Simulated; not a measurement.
# O4Ag4K4, a composed functional: a self-consistent calculation at fixed positions

Program: an electronic-structure code (development build), plane waves with its own PAW datasets. The cell is strained, with displaced atoms. It was generated, and needn't be a real material.

## Input

Lengths are in Å, energies in eV and positions fractional. Keys for the starting density, mixing and convergence are left out.

```yaml
crystal:
  lattice:
    - [-0.000683, -0.048455, 5.487475]
    - [5.101619, -4.99652, 2.787131]
    - [5.078945, 4.973164, -2.788373]
  atoms:
    - { symbol: O, position: [0.203684, 0.252621, 0.221026] }
    - { symbol: O, position: [0.581823, 0.181131, 0.771472] }
    - { symbol: O, position: [0.238271, 0.785989, 0.788301] }
    - { symbol: O, position: [0.950535, 0.785459, 0.215351] }
    - { symbol: Ag, position: [0.368203, 0.232192, 0.50231] }
    - { symbol: Ag, position: [0.382385, 0.507661, 0.796387] }
    - { symbol: Ag, position: [0.110786, 0.819676, 0.500722] }
    - { symbol: Ag, position: [0.087261, 0.496485, 0.168443] }
    - { symbol: K, position: [0.798997, 0.161654, 0.194257] }
    - { symbol: K, position: [0.065904, 0.190228, 0.820982] }
    - { symbol: K, position: [0.759407, 0.847121, 0.810672] }
    - { symbol: K, position: [0.472655, 0.809312, 0.17745] }
kpoints:
  mp_grid: { grid: [4, 3, 3], shift: [0.5, 0.5, 0.5] }
magnetization:
  spin_polarized: false
scf:
  occupations: { method: fermi_dirac }
  lower_state_search: "off"
hamiltonian:
  pseudopotentials: { kind: paw }
  xc: { exchange: { pbe: 0.54, b88: 0.46 }, correlation: vwn5 }
basis:
  ecutwfc: 420
```

## Result

- Free energy: -39156.4915 eV per cell, -3263.0410 eV per atom (its zero depends on the PAW datasets)
- Energy extrapolated to zero smearing: -39156.4913 eV per cell
- Valence electrons: 136
- k-points at the start of the run: 18
- Spin: not polarised

Electrons near each atom are the smooth valence density's integral over a sphere (radii in Å: O 0.95, Ag 1.40, K 1.40). The spheres may overlap, only waves up to 11 Å⁻¹ are summed, and the values aren't ionic charges.

| Atom | Electrons |
|---|---|
| O 1 | 5.79 |
| O 2 | 5.63 |
| O 3 | 5.65 |
| O 4 | 5.64 |
| Ag 5 | 18.38 |
| Ag 6 | 18.13 |
| Ag 7 | 18.20 |
| Ag 8 | 18.61 |
| K 9 | 7.89 |
| K 10 | 7.87 |
| K 11 | 7.93 |
| K 12 | 7.88 |

Long-wave Fourier components of the smooth valence density, as the integral over the cell of the density times exp(-iG·r), in electrons:

| h k l | d, Å | Re | Im |
|---|---|---|---|
| 0 1 0 | 7.121 | -6.22 | -1.04 |
| 0 0 1 | 7.088 | -4.35 | 1.84 |
| 0 1 1 | 5.090 | -16.0 | 3.85 |
| 0 1 -1 | 4.960 | -15.0 | 1.03 |
| 1 1 -1 | 4.838 | 0.94 | -36.6 |
| 1 0 -1 | 4.831 | -0.27 | 40.8 |
| 1 1 0 | 4.829 | -0.17 | 35.6 |
| 1 0 0 | 4.766 | 7.74 | -38.0 |
| 0 2 0 | 3.561 | -25.0 | 7.92 |
| 0 0 2 | 3.544 | -25.1 | -4.81 |
| 1 2 0 | 3.510 | 6.29 | 12.1 |
| 1 0 -2 | 3.503 | 0.82 | 2.61 |
| 1 2 -1 | 3.491 | -3.04 | -6.61 |
| 1 1 -2 | 3.484 | -1.85 | -15.5 |

This state isn't known to be the ground state.
